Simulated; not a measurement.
# Zr2S2Ge2H, a composed functional: a self-consistent calculation at fixed positions

Program: an electronic-structure code (development build), plane waves with its own PAW datasets. The cell is a crystal's, with a point defect. It was generated, and needn't be a real material.

## Input

Lengths are in Å, energies in eV and positions fractional. Keys for the starting density, mixing and convergence are left out.

```yaml
crystal:
  lattice:
    - [3.704234, 0.013966, 0.00936]
    - [0.013966, 3.801129, -0.006511]
    - [0.020701, -0.014399, 8.105865]
  atoms:
    - { symbol: Zr, position: [0.970003, 0.476041, 0.277793] }
    - { symbol: Zr, position: [0.522052, 0.946712, 0.728439] }
    - { symbol: S, position: [0.946403, 0.491859, 0.609763] }
    - { symbol: S, position: [0.532044, 0.980047, 0.374488] }
    - { symbol: Ge, position: [0.075087, 0.02268, 0.006898] }
    - { symbol: Ge, position: [0.473407, 0.480539, 0.021005] }
    - { symbol: H, position: [0.539576, 0.975483, 0.122524] }
kpoints:
  mp_grid: { grid: [3, 3, 1], shift: [0, 0, 0] }
magnetization:
  spin_polarized: false
scf:
  occupations: { method: fermi_dirac }
hamiltonian:
  pseudopotentials: { kind: paw }
  xc:
    exchange: pbe
    correlation: pbe
    exx: { coeff: 0.13, omega: 0.192 }
basis:
  ecutwfc: 420
```

## Result

The hybrid ran on the mesh above. Its free energy and density were then corrected to a 5×5×3 mesh, by adding the change that a PBE run showed between the two meshes.

- Free energy: -18785.2917 eV per cell, -2683.6131 eV per atom (its zero depends on the PAW datasets)
- Valence electrons: 65
- k-points at the start of the run: 5
- Spin: not polarised

Electrons near each atom are the smooth valence density's integral over a sphere (radii in Å: Zr 1.40, S 1.32, Ge 1.40, H 0.66). The spheres may overlap, only waves up to 11 Å⁻¹ are summed, and the values aren't ionic charges.

| Atom | Electrons |
|---|---|
| Zr 1 | 10.00 |
| Zr 2 | 9.87 |
| S 3 | 5.41 |
| S 4 | 5.42 |
| Ge 5 | 13.31 |
| Ge 6 | 13.32 |
| H 7 | 0.58 |

Long-wave Fourier components of the smooth valence density, as the integral over the cell of the density times exp(-iG·r), in electrons:

| h k l | d, Å | Re | Im |
|---|---|---|---|
| 0 0 1 | 8.106 | 15.7 | -3.28 |
| 0 0 2 | 4.053 | 7.86 | -4.01 |
| 0 1 0 | 3.801 | 0.28 | -1.16 |
| 1 0 0 | 3.704 | -1.87 | -2.21 |
| 0 1 -1 | 3.446 | 4.08 | -12.0 |
| 0 1 1 | 3.437 | -1.95 | 6.09 |
| 1 0 1 | 3.376 | -1.94 | -15.4 |
| 1 0 -1 | 3.362 | -1.53 | -0.48 |
| 0 1 -2 | 2.777 | -0.04 | -5.81 |
| 0 1 2 | 2.768 | -0.01 | -0.90 |
| 1 0 2 | 2.741 | -0.52 | -6.06 |
| 1 0 -2 | 2.727 | 0.39 | -8.19 |
| 0 0 3 | 2.702 | 23.9 | -4.97 |
| 1 1 0 | 2.663 | 1.72 | -5.91 |

This state isn't known to be the ground state.
